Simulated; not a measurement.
# K4O6Te2, a composed functional: a self-consistent calculation at fixed positions

Program: an electronic-structure code (development build), plane waves with its own PAW datasets. The cell is strained, with displaced atoms. It was generated, and needn't be a real material.

## Input

Lengths are in Å, energies in eV and positions fractional. Keys for the starting density, mixing and convergence are left out.

```yaml
crystal:
  lattice:
    - [3.162469, 5.470536, -0.040504]
    - [-3.22538, 5.506857, -0.037898]
    - [-0.002934, -0.05096, 6.941248]
  atoms:
    - { symbol: K, position: [0.999513, 0.993418, 0.001712] }
    - { symbol: O, position: [0.253963, 0.11158, 0.257019] }
    - { symbol: O, position: [0.611424, 0.269371, 0.255969] }
    - { symbol: O, position: [0.107498, 0.629482, 0.247352] }
    - { symbol: O, position: [0.722075, 0.898116, 0.756104] }
    - { symbol: O, position: [0.390548, 0.72323, 0.750152] }
    - { symbol: O, position: [0.887784, 0.381155, 0.744444] }
    - { symbol: K, position: [0.317123, 0.339337, 0.619312] }
    - { symbol: K, position: [0.678029, 0.646584, 0.372778] }
    - { symbol: Te, position: [0.342335, 0.344559, 0.1357] }
    - { symbol: Te, position: [0.66847, 0.649522, 0.860712] }
    - { symbol: K, position: [0.993892, 0.009528, 0.491546] }
kpoints:
  mp_grid: { grid: [4, 3, 3], shift: [0.5, 0.5, 0.5] }
magnetization:
  spin_polarized: false
scf:
  occupations: { method: fermi_dirac }
  lower_state_search: "off"
hamiltonian:
  pseudopotentials: { kind: paw }
  xc: { exchange: r2scan, correlation: pbesol }
basis:
  ecutwfc: 500
```

## Result

- Free energy: -23614.4513 eV per cell, -1967.8709 eV per atom (its zero depends on the PAW datasets)
- Energy extrapolated to zero smearing: -23614.4513 eV per cell
- Valence electrons: 104
- k-points at the start of the run: 18
- Spin: not polarised

Electrons near each atom are the smooth valence density's integral over a sphere (radii in Å: K 1.40, O 0.95, Te 1.40). The spheres may overlap, only waves up to 11 Å⁻¹ are summed, and the values aren't ionic charges.

| Atom | Electrons |
|---|---|
| K 1 | 7.88 |
| O 2 | 5.63 |
| O 3 | 5.88 |
| O 4 | 5.75 |
| O 5 | 5.69 |
| O 6 | 5.85 |
| O 7 | 5.83 |
| K 8 | 7.84 |
| K 9 | 7.84 |
| Te 10 | 15.02 |
| Te 11 | 15.28 |
| K 12 | 7.86 |

Long-wave Fourier components of the smooth valence density, as the integral over the cell of the density times exp(-iG·r), in electrons:

| h k l | d, Å | Re | Im |
|---|---|---|---|
| 0 0 1 | 6.941 | 6.75 | -0.56 |
| 0 1 0 | 5.548 | -9.44 | -0.80 |
| 1 0 0 | 5.494 | -6.18 | 0.74 |
| 1 1 0 | 5.488 | -3.86 | -0.33 |
| 0 1 -1 | 4.348 | 13.5 | 2.07 |
| 1 1 -1 | 4.335 | -20.1 | 2.73 |
| 1 0 -1 | 4.325 | 13.7 | 1.04 |
| 0 1 1 | 4.320 | -20.2 | 0.84 |
| 1 0 1 | 4.291 | -21.5 | -0.47 |
| 1 1 1 | 4.275 | 16.9 | -0.25 |
| 0 0 2 | 3.470 | -21.1 | 1.11 |
| 1 -1 0 | 3.194 | 31.2 | -0.77 |
| 1 2 0 | 3.191 | 30.1 | 1.62 |
| 2 1 0 | 3.159 | 30.0 | -0.68 |

This state isn't known to be the ground state.
